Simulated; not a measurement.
# YbS2Na, RPBE: a self-consistent calculation at fixed positions

Program: an electronic-structure code (development build), plane waves with its own PAW datasets. The cell matches entry 4030532 of the Crystallography Open Database, at 1.009 times its volume per atom.

## Input

Lengths are in Å, energies in eV and positions fractional. Keys for the starting density, mixing and convergence are left out.

```yaml
crystal:
  lattice:
    - [1.95664167, 1.12966816, 6.59904636]
    - [-1.95664167, 1.12966816, 6.59904636]
    - [0.0, -2.25933632, 6.59904636]
  atoms:
    - { symbol: Yb, position: [0.0, 0.0, 0.0] }
    - { symbol: S, position: [0.25723, 0.25723, 0.25723] }
    - { symbol: S, position: [0.74277, 0.74277, 0.74277] }
    - { symbol: Na, position: [0.5, 0.5, 0.5] }
kpoints:
  mp_grid: { grid: [5, 5, 5], shift: [0.5, 0.5, 0.5] }
magnetization:
  spin_polarized: false
scf:
  occupations: { method: gaussian, width: 0.0167 }
  lower_state_search: "off"
hamiltonian:
  pseudopotentials: { kind: paw }
  xc: rpbe
basis:
  ecutwfc: 420
```

## Result

- Free energy: -17113.4570 eV per cell, -4278.3643 eV per atom (its zero depends on the PAW datasets)
- Energy extrapolated to zero smearing: -17113.4568 eV per cell
- Valence electrons: 45
- k-points at the start of the run: 19
- Spin: not polarised

Electrons near each atom are the smooth valence density's integral over a sphere (radii in Å: Yb 1.40, S 1.32, Na 1.40). The spheres may overlap, only waves up to 11 Å⁻¹ are summed, and the values aren't ionic charges.

| Atom | Electrons |
|---|---|
| Yb 1 | 22.03 |
| S 2 | 5.39 |
| S 3 | 5.39 |
| Na 4 | 8.27 |

Long-wave Fourier components of the smooth valence density, as the integral over the cell of the density times exp(-iG·r), in electrons:

| h k l | d, Å | Re | Im |
|---|---|---|---|
| 1 1 1 | 6.599 | 14.9 | 0.00 |
| 1 0 0 | 3.340 | 10.1 | 0.00 |
| 0 0 1 | 3.340 | 10.1 | 0.00 |
| 0 1 0 | 3.340 | 10.1 | 0.00 |
| 2 2 2 | 3.300 | 18.2 | 0.00 |
| 1 0 1 | 3.206 | 17.9 | 0.00 |
| 0 1 1 | 3.206 | 17.9 | 0.00 |
| 1 1 0 | 3.206 | 17.9 | 0.00 |
| 2 1 1 | 2.796 | 26.8 | 0.00 |
| 1 1 2 | 2.796 | 26.8 | 0.00 |
| 1 2 1 | 2.796 | 26.8 | 0.00 |
| 2 1 2 | 2.575 | 7.69 | 0.00 |
| 2 2 1 | 2.575 | 7.69 | 0.00 |
| 1 2 2 | 2.575 | 7.69 | 0.00 |

This state isn't known to be the ground state.
